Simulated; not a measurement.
# P2Pd2Sr, a composed functional: a self-consistent calculation at fixed positions

Program: an electronic-structure code (development build), plane waves with its own PAW datasets. The cell is strained, with displaced atoms. It was generated, and needn't be a real material.

## Input

Lengths are in Å, energies in eV and positions fractional. Keys for the starting density, mixing and convergence are left out.

```yaml
crystal:
  lattice:
    - [-0.007628, 4.295177, -0.001906]
    - [4.294121, -0.007628, -0.014134]
    - [2.159442, 2.145959, -4.903939]
  atoms:
    - { symbol: P, position: [0.442971, 0.44698, 0.181943] }
    - { symbol: P, position: [0.63181, 0.592017, 0.770107] }
    - { symbol: Pd, position: [0.732048, 0.249547, 0.515478] }
    - { symbol: Pd, position: [0.25249, 0.767037, 0.495034] }
    - { symbol: Sr, position: [0.964584, 0.928315, 0.028215] }
kpoints:
  mp_grid: { grid: [5, 5, 4], shift: [0.5, 0.0, 0.0] }
magnetization:
  spin_polarized: false
scf:
  occupations: { method: fermi_dirac }
  lower_state_search: "off"
hamiltonian:
  pseudopotentials: { kind: paw }
  xc:
    exchange: { pbe: { weight: 1.0, kappa: 0.476, mu: 0.1019 } }
    correlation: lda
basis:
  ecutwfc: 420
```

## Result

- Free energy: -18869.6224 eV per cell, -3773.9245 eV per atom (its zero depends on the PAW datasets)
- Energy extrapolated to zero smearing: -18869.5878 eV per cell
- Valence electrons: 56
- k-points at the start of the run: 51
- Spin: not polarised

Electrons near each atom are the smooth valence density's integral over a sphere (radii in Å: P 1.39, Pd 1.40, Sr 1.40). The spheres may overlap, only waves up to 11 Å⁻¹ are summed, and the values aren't ionic charges.

| Atom | Electrons |
|---|---|
| P 1 | 4.91 |
| P 2 | 5.00 |
| Pd 3 | 17.39 |
| Pd 4 | 17.36 |
| Sr 5 | 8.20 |

Long-wave Fourier components of the smooth valence density, as its integral over the cell times exp(-iG·r), in electrons:

| h k l | d, Å | Re | Im |
|---|---|---|---|
| 0 0 1 | 4.896 | -21.3 | 0.01 |
| 0 1 1 | 3.942 | 2.42 | 1.59 |
| 1 0 1 | 3.935 | 1.85 | 0.68 |
| 1 0 0 | 3.932 | -0.32 | 2.32 |
| 0 1 0 | 3.923 | 2.06 | 3.20 |
| 1 -1 0 | 3.042 | -15.3 | -3.88 |
| 1 1 1 | 3.031 | -16.0 | 2.36 |
| 0 1 2 | 2.607 | 3.56 | 0.79 |
| 1 0 2 | 2.600 | 6.05 | -0.43 |
| 1 0 -1 | 2.598 | 6.74 | 1.44 |
| 0 1 -1 | 2.590 | 0.95 | 2.16 |
| 1 -1 -1 | 2.589 | 24.4 | 2.46 |
| 1 1 2 | 2.583 | 24.1 | -0.27 |
| 1 -1 1 | 2.579 | 24.8 | -0.07 |

This state isn't known to be the ground state.
